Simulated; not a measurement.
# KF3Co, PBE with spin-orbit coupling: a self-consistent calculation at fixed positions

Program: an electronic-structure code (development build), plane waves with its own PAW datasets. The cell is strained, with displaced atoms. It was generated, and needn't be a real material.

## Input

Lengths are in Å, energies in eV and positions fractional. Keys for the starting density, mixing and convergence are left out.

```yaml
crystal:
  lattice:
    - [4.021595, -0.034737, -0.022307]
    - [-0.034737, 3.970199, 0.026833]
    - [-0.022307, 0.026833, 4.009719]
  atoms:
    - { symbol: K, position: [0.985314, 0.013399, 0.941494] }
    - { symbol: F, position: [0.008543, 0.531956, 0.493183] }
    - { symbol: F, position: [0.44956, 0.012821, 0.45894] }
    - { symbol: F, position: [0.496499, 0.51514, 0.023046] }
    - { symbol: Co, position: [0.534928, 0.506582, 0.499176], spin: 3, spin_axis: [-0.00556, 0.00669, 0.99996] }
kpoints:
  mp_grid: { grid: [5, 5, 5], shift: [0.5, 0.5, 0.0] }
magnetization:
  noncollinear: true
  spin_orbit: true
scf:
  occupations: { method: fermi_dirac }
hamiltonian:
  pseudopotentials: { kind: paw_fr }
  xc: pbe
basis:
  ecutwfc: 420
```

## Result

- Free energy: -9091.4679 eV per cell, -1818.2936 eV per atom (its zero depends on the PAW datasets)
- Energy extrapolated to zero smearing: -9091.4273 eV per cell
- Valence electrons: 47
- k-points at the start of the run: 125
- Spin: spinor wavefunctions
- Total spin moment of the cell: about (2.9, -0.8, 0.1) μB

Electrons near each atom are the smooth valence density's integral over a sphere (radii in Å: K 1.40, F 0.96, Co 1.39). The spheres may overlap, only waves up to 11 Å⁻¹ are summed, and the values aren't ionic charges. The spin moments are the program's own, under a smooth weight round each atom that overlaps its neighbours', so an atom can show some of a neighbour's spin and they needn't add up to the total.

| Atom | Electrons | Spin moment (x, y, z), μB |
|---|---|---|
| K 1 | 7.88 | 0.00, 0.00, 0.00 |
| F 2 | 6.75 | 0.27, -0.08, 0.01 |
| F 3 | 6.73 | 0.25, -0.07, 0.01 |
| F 4 | 6.74 | 0.26, -0.08, 0.01 |
| Co 5 | 16.72 | 2.48, -0.74, 0.13 |

Long-wave Fourier components of the smooth valence density, as its integral over the cell times exp(-iG·r), in electrons:

| h k l | d, Å | Re | Im |
|---|---|---|---|
| 1 0 0 | 4.021 | -13.2 | 1.22 |
| 0 0 1 | 4.009 | -14.1 | -0.55 |
| 0 1 0 | 3.970 | -13.7 | 1.37 |
| 1 0 -1 | 2.855 | 11.2 | -4.09 |
| 1 -1 0 | 2.850 | 11.8 | -3.56 |
| 0 1 1 | 2.840 | 11.5 | 0.39 |
| 1 0 1 | 2.824 | 9.90 | 3.14 |
| 0 1 -1 | 2.802 | 11.1 | -2.39 |
| 1 1 0 | 2.801 | 11.3 | -3.37 |
| 1 -1 -1 | 2.342 | 6.82 | 3.62 |
| 1 -1 1 | 2.304 | 5.38 | 7.34 |
| 1 1 1 | 2.298 | 6.10 | 4.30 |
| 1 1 -1 | 2.294 | 6.68 | 0.41 |
| 2 0 0 | 2.010 | 22.9 | -1.48 |

This state isn't known to be the ground state.
